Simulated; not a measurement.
# Ge2Cr4O8, PBE +U: a self-consistent calculation at fixed positions

Program: an electronic-structure code (development build), plane waves with its own PAW datasets. The cell is a known structure type with other elements put in, at an estimated volume. It was generated, and needn't be a real material.

## Input

Lengths are in Å, energies in eV and positions fractional. Keys for the starting density, mixing and convergence are left out.

```yaml
crystal:
  lattice:
    - [0.0, 4.20863906, 4.20863906]
    - [4.20863906, 0.0, 4.20863906]
    - [4.20863906, 4.20863906, 0.0]
  atoms:
    - { symbol: Ge, position: [0.125, 0.125, 0.125] }
    - { symbol: Ge, position: [0.875, 0.875, 0.875] }
    - { symbol: Cr, position: [0.5, 0.5, 0.5] }
    - { symbol: Cr, position: [0.0, 0.5, 0.5] }
    - { symbol: Cr, position: [0.5, 0.5, 0.0] }
    - { symbol: Cr, position: [0.5, 0.0, 0.5] }
    - { symbol: O, position: [0.2607, 0.2607, 0.2607] }
    - { symbol: O, position: [0.2821, 0.7393, 0.7393] }
    - { symbol: O, position: [0.2607, 0.2607, 0.7179] }
    - { symbol: O, position: [0.7393, 0.2821, 0.7393] }
    - { symbol: O, position: [0.7179, 0.2607, 0.2607] }
    - { symbol: O, position: [0.7393, 0.7393, 0.7393] }
    - { symbol: O, position: [0.2607, 0.7179, 0.2607] }
    - { symbol: O, position: [0.7393, 0.7393, 0.2821] }
kpoints:
  mp_grid: { grid: [4, 4, 4], shift: [0.0, 0.0, 0.0] }
magnetization:
  spin_polarized: true
scf:
  occupations: { method: fermi_dirac }
hamiltonian:
  pseudopotentials: { kind: paw }
  xc: pbe
  hubbard: { projectors: atomic, sites: [{ species: Cr, l: d, u_eff: 3.32 }] }
total_charge: 1
basis:
  ecutwfc: 420
```

## Result

- Free energy: -26645.1892 eV per cell, -1903.2278 eV per atom (its zero depends on the PAW datasets)
- Energy extrapolated to zero smearing: -26645.1326 eV per cell
- Valence electrons: 131
- k-points at the start of the run: 36 (the crystal's symmetry wasn't imposed)
- Spin: collinear
- Total spin moment of the cell: about 0.0 μB

Electrons near each atom are the smooth valence density's integral over a sphere (radii in Å: Ge 1.40, Cr 1.40, O 0.95). The spheres may overlap, only waves up to 11 Å⁻¹ are summed, and the values aren't ionic charges. The spin moments are the program's own, from other spheres that don't overlap.

| Atom | Electrons | Spin moment, μB |
|---|---|---|
| Ge 1 | 13.24 | 0.00 |
| Ge 2 | 13.24 | 0.00 |
| Cr 3 | 13.84 | -2.55 |
| Cr 4 | 13.84 | -2.55 |
| Cr 5 | 13.84 | 2.55 |
| Cr 6 | 13.84 | 2.55 |
| O 7 | 5.72 | -0.01 |
| O 8 | 5.72 | -0.01 |
| O 9 | 5.72 | 0.01 |
| O 10 | 5.72 | 0.01 |
| O 11 | 5.72 | -0.01 |
| O 12 | 5.72 | -0.01 |
| O 13 | 5.72 | 0.01 |
| O 14 | 5.72 | 0.01 |

Long-wave Fourier components of the smooth valence density, as its integral over the cell times exp(-iG·r), in electrons:

| h k l | d, Å | Re | Im |
|---|---|---|---|
| 0 0 1 | 4.860 | -11.1 | 0.00 |
| 0 1 0 | 4.860 | -11.1 | 0.00 |
| 1 0 0 | 4.860 | -11.1 | 0.00 |
| 1 1 1 | 4.860 | 11.1 | 0.00 |
| 0 1 -1 | 2.976 | 19.6 | 0.00 |
| 1 0 -1 | 2.976 | 19.6 | 0.00 |
| 1 1 2 | 2.976 | -19.6 | 0.00 |
| 1 2 1 | 2.976 | -19.6 | 0.00 |
| 1 -1 0 | 2.976 | 19.6 | 0.00 |
| 2 1 1 | 2.976 | -19.6 | 0.00 |
| 0 1 2 | 2.538 | -27.8 | 0.00 |
| 0 2 1 | 2.538 | -27.8 | 0.00 |
| 1 0 2 | 2.538 | -27.8 | 0.00 |
| 1 1 -1 | 2.538 | 27.8 | 0.00 |

This state isn't known to be the ground state.
